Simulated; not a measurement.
# N8C4Pb3, PBE: a self-consistent calculation at fixed positions

Program: an electronic-structure code (development build), plane waves with its own PAW datasets. The cell is a crystal's, with a point defect. It was generated, and needn't be a real material.

## Input

Lengths are in Å, energies in eV and positions fractional. Keys for the starting density, mixing and convergence are left out.

```yaml
crystal:
  lattice:
    - [5.536481, -0.022574, 0.212245]
    - [-0.047693, 11.430816, 0.151809]
    - [0.147803, 0.050038, 3.925895]
  atoms:
    - { symbol: "N", position: [0.421243, 0.148529, 0.479597] }
    - { symbol: "N", position: [0.574456, 0.855791, 0.975776] }
    - { symbol: "N", position: [0.070452, 0.642805, 0.98468] }
    - { symbol: "N", position: [0.924809, 0.356401, 0.474849] }
    - { symbol: C, position: [0.61472, 0.099439, 0.460972] }
    - { symbol: C, position: [0.385826, 0.89927, 0.95569] }
    - { symbol: C, position: [0.886361, 0.601625, 0.953224] }
    - { symbol: C, position: [0.116258, 0.395274, 0.46355] }
    - { symbol: Pb, position: [0.895764, 0.862137, 0.504066] }
    - { symbol: Pb, position: [0.391433, 0.63599, 0.512728] }
    - { symbol: Pb, position: [0.6097, 0.363992, 0.002853] }
    - { symbol: "N", position: [0.823598, 0.056851, 0.442478] }
    - { symbol: "N", position: [0.181706, 0.943958, 0.954882] }
    - { symbol: "N", position: [0.67266, 0.554554, 0.949841] }
    - { symbol: "N", position: [0.326077, 0.442953, 0.44724] }
kpoints:
  mp_grid: { grid: [3, 2, 5], shift: [0.5, 0.0, 0.5] }
magnetization:
  spin_polarized: false
scf:
  occupations: { method: fermi_dirac }
  lower_state_search: "off"
hamiltonian:
  pseudopotentials: { kind: paw }
  xc: pbe
basis:
  ecutwfc: 420
```

## Result

- Free energy: -39787.9348 eV per cell, -2652.5290 eV per atom (its zero depends on the PAW datasets)
- Energy extrapolated to zero smearing: -39787.8098 eV per cell
- Valence electrons: 98
- k-points at the start of the run: 16
- Spin: not polarised

Electrons near each atom are the smooth valence density's integral over a sphere (radii in Å: N 1.02, C 1.06, Pb 1.40). The spheres may overlap, only waves up to 11 Å⁻¹ are summed, and the values aren't ionic charges.

| Atom | Electrons |
|---|---|
| N 1 | 5.10 |
| N 2 | 5.37 |
| N 3 | 5.47 |
| N 4 | 5.42 |
| C 5 | 5.20 |
| C 6 | 5.41 |
| C 7 | 5.38 |
| C 8 | 5.40 |
| Pb 9 | 11.86 |
| Pb 10 | 11.90 |
| Pb 11 | 11.89 |
| N 12 | 5.11 |
| N 13 | 5.13 |
| N 14 | 5.23 |
| N 15 | 5.25 |

Long-wave Fourier components of the smooth valence density, as its integral over the cell times exp(-iG·r), in electrons:

| h k l | d, Å | Re | Im |
|---|---|---|---|
| 0 1 0 | 11.428 | -8.80 | 9.76 |
| 0 2 0 | 5.714 | 8.17 | 11.2 |
| 1 0 0 | 5.524 | -8.57 | 6.65 |
| 1 -1 0 | 4.993 | 1.74 | -2.39 |
| 1 1 0 | 4.955 | 11.7 | 10.2 |
| 1 -2 0 | 3.991 | 9.07 | -7.79 |
| 1 2 0 | 3.952 | -7.65 | 6.18 |
| 0 0 1 | 3.916 | -9.11 | 0.54 |
| 0 3 0 | 3.809 | 7.42 | 4.86 |
| 0 1 1 | 3.735 | -11.5 | 2.99 |
| 0 1 -1 | 3.675 | 0.17 | 3.54 |
| 1 0 1 | 3.316 | -6.29 | 4.90 |
| 0 2 1 | 3.271 | 2.31 | 7.54 |
| 1 1 1 | 3.199 | 4.20 | -17.2 |

This state isn't known to be the ground state.
